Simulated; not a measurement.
# GdGa2, BLYP: a self-consistent calculation at fixed positions

Program: an electronic-structure code (development build), plane waves with its own PAW datasets. The cell matches entry 1522685 of the Crystallography Open Database, at 0.992 times its volume per atom.

## Input

Lengths are in Å, energies in eV and positions fractional. Keys for the starting density, mixing and convergence are left out.

```yaml
crystal:
  lattice:
    - [4.211446, 0.0, 0.0]
    - [-2.105723, 3.647224, 0.0]
    - [0.0, 0.0, 4.125681]
  atoms:
    - { symbol: Gd, position: [0.0, 0.0, 0.0] }
    - { symbol: Ga, position: [0.3333, 0.6667, 0.5] }
    - { symbol: Ga, position: [0.6666, 0.3333, 0.5] }
kpoints:
  mp_grid: { grid: [5, 5, 4], shift: [0.0, 0.0, 0.5] }
magnetization:
  spin_polarized: false
scf:
  occupations: { method: fermi_dirac, width: 0.0812 }
  lower_state_search: "off"
hamiltonian:
  pseudopotentials: { kind: paw }
  xc: blyp
basis:
  ecutwfc: 420
```

## Result

- Free energy: -16933.6393 eV per cell, -5644.5464 eV per atom (its zero depends on the PAW datasets)
- Energy extrapolated to zero smearing: -16933.2955 eV per cell
- Valence electrons: 44
- k-points at the start of the run: 18
- Spin: not polarised

Electrons near each atom are the smooth valence density's integral over a sphere (radii in Å: Gd 1.40, Ga 1.40). The spheres may overlap, only waves up to 11 Å⁻¹ are summed, and the values aren't ionic charges.

| Atom | Electrons |
|---|---|
| Gd 1 | 15.87 |
| Ga 2 | 12.38 |
| Ga 3 | 12.38 |

Long-wave Fourier components of the smooth valence density, as its integral over the cell times exp(-iG·r), in electrons:

| h k l | d, Å | Re | Im |
|---|---|---|---|
| 0 0 1 | 4.126 | -7.96 | 0.00 |
| 0 1 0 | 3.647 | 2.08 | 0.00 |
| 1 0 0 | 3.647 | 2.08 | 0.00 |
| 1 -1 0 | 3.647 | 2.08 | 0.00 |
| 0 1 1 | 2.733 | 18.3 | 0.00 |
| 0 1 -1 | 2.733 | 18.3 | 0.00 |
| 1 0 1 | 2.733 | 18.3 | 0.00 |
| 1 0 -1 | 2.733 | 18.3 | 0.00 |
| 1 -1 1 | 2.733 | 18.3 | 0.00 |
| 1 -1 -1 | 2.733 | 18.3 | 0.00 |
| 1 1 0 | 2.106 | 21.5 | 0.00 |
| 1 -2 0 | 2.106 | 21.5 | 0.00 |
| 2 -1 0 | 2.106 | 21.5 | 0.01 |
| 0 0 2 | 2.063 | 21.1 | 0.00 |

A later search on this cell and these settings reached a state 94 meV per atom lower, so the state above isn't the ground state.
